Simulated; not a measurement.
# Sc2Fe4, a composed functional: a self-consistent calculation at fixed positions

Program: an electronic-structure code (development build), plane waves with its own PAW datasets. The cell matches entry 1523284 of the Crystallography Open Database, at 1.016 times its volume per atom.

## Input

Lengths are in Å, energies in eV and positions fractional. Keys for the starting density, mixing and convergence are left out.

```yaml
crystal:
  lattice:
    - [0.0, 3.538339, 3.538339]
    - [3.538339, 0.0, 3.538339]
    - [3.538339, 3.538339, 0.0]
  atoms:
    - { symbol: Sc, position: [0.0, 0.0, 0.0] }
    - { symbol: Sc, position: [0.25, 0.25, 0.25] }
    - { symbol: Fe, position: [0.625, 0.625, 0.625], spin: 4.0 }
    - { symbol: Fe, position: [0.125, 0.625, 0.625], spin: 4.0 }
    - { symbol: Fe, position: [0.625, 0.625, 0.125], spin: 4.0 }
    - { symbol: Fe, position: [0.625, 0.125, 0.625], spin: 4.0 }
kpoints:
  mp_grid: { grid: [5, 5, 5], shift: [0, 0, 0] }
magnetization:
  spin_polarized: true
scf:
  occupations: { method: fermi_dirac }
hamiltonian:
  pseudopotentials: { kind: paw }
  xc:
    exchange: pbe
    correlation: pbe
    exx: { coeff: 0.202, omega: 0.245 }
basis:
  ecutwfc: 420
```

## Result

- Free energy: -22189.4861 eV per cell, -3698.2477 eV per atom (its zero depends on the PAW datasets)
- Energy extrapolated to zero smearing: -22189.4140 eV per cell
- Valence electrons: 86
- k-points at the start of the run: 10
- Spin: collinear
- Total spin moment of the cell: about 7.7 μB

Electrons near each atom are the smooth valence density's integral over a sphere (radii in Å: Sc 1.40, Fe 1.40). The spheres may overlap, only waves up to 11 Å⁻¹ are summed, and the values aren't ionic charges. The spin moments are the program's own, from other spheres that don't overlap.

| Atom | Electrons | Spin moment, μB |
|---|---|---|
| Sc 1 | 9.60 | -0.79 |
| Sc 2 | 9.60 | -0.79 |
| Fe 3 | 15.82 | 2.78 |
| Fe 4 | 15.82 | 2.78 |
| Fe 5 | 15.82 | 2.78 |
| Fe 6 | 15.82 | 2.78 |

Long-wave Fourier components of the smooth valence density, as its integral over the cell times exp(-iG·r), in electrons:

| h k l | d, Å | Re | Im |
|---|---|---|---|
| 0 0 1 | 4.086 | -10.8 | 10.8 |
| 0 1 0 | 4.086 | -10.8 | 10.8 |
| 1 0 0 | 4.086 | -10.8 | 10.8 |
| 1 1 1 | 4.086 | -10.8 | -10.8 |
| 0 1 -1 | 2.502 | 10.6 | 0.00 |
| 1 0 -1 | 2.502 | 10.6 | 0.00 |
| 1 1 2 | 2.502 | 10.6 | 0.00 |
| 1 2 1 | 2.502 | 10.6 | 0.00 |
| 1 -1 0 | 2.502 | 10.6 | 0.00 |
| 2 1 1 | 2.502 | 10.6 | 0.00 |
| 0 1 2 | 2.134 | 16.9 | 16.9 |
| 0 2 1 | 2.134 | 16.9 | 16.9 |
| 1 0 2 | 2.134 | 16.9 | 16.9 |
| 1 1 -1 | 2.134 | 16.9 | -16.9 |

This state isn't known to be the ground state.
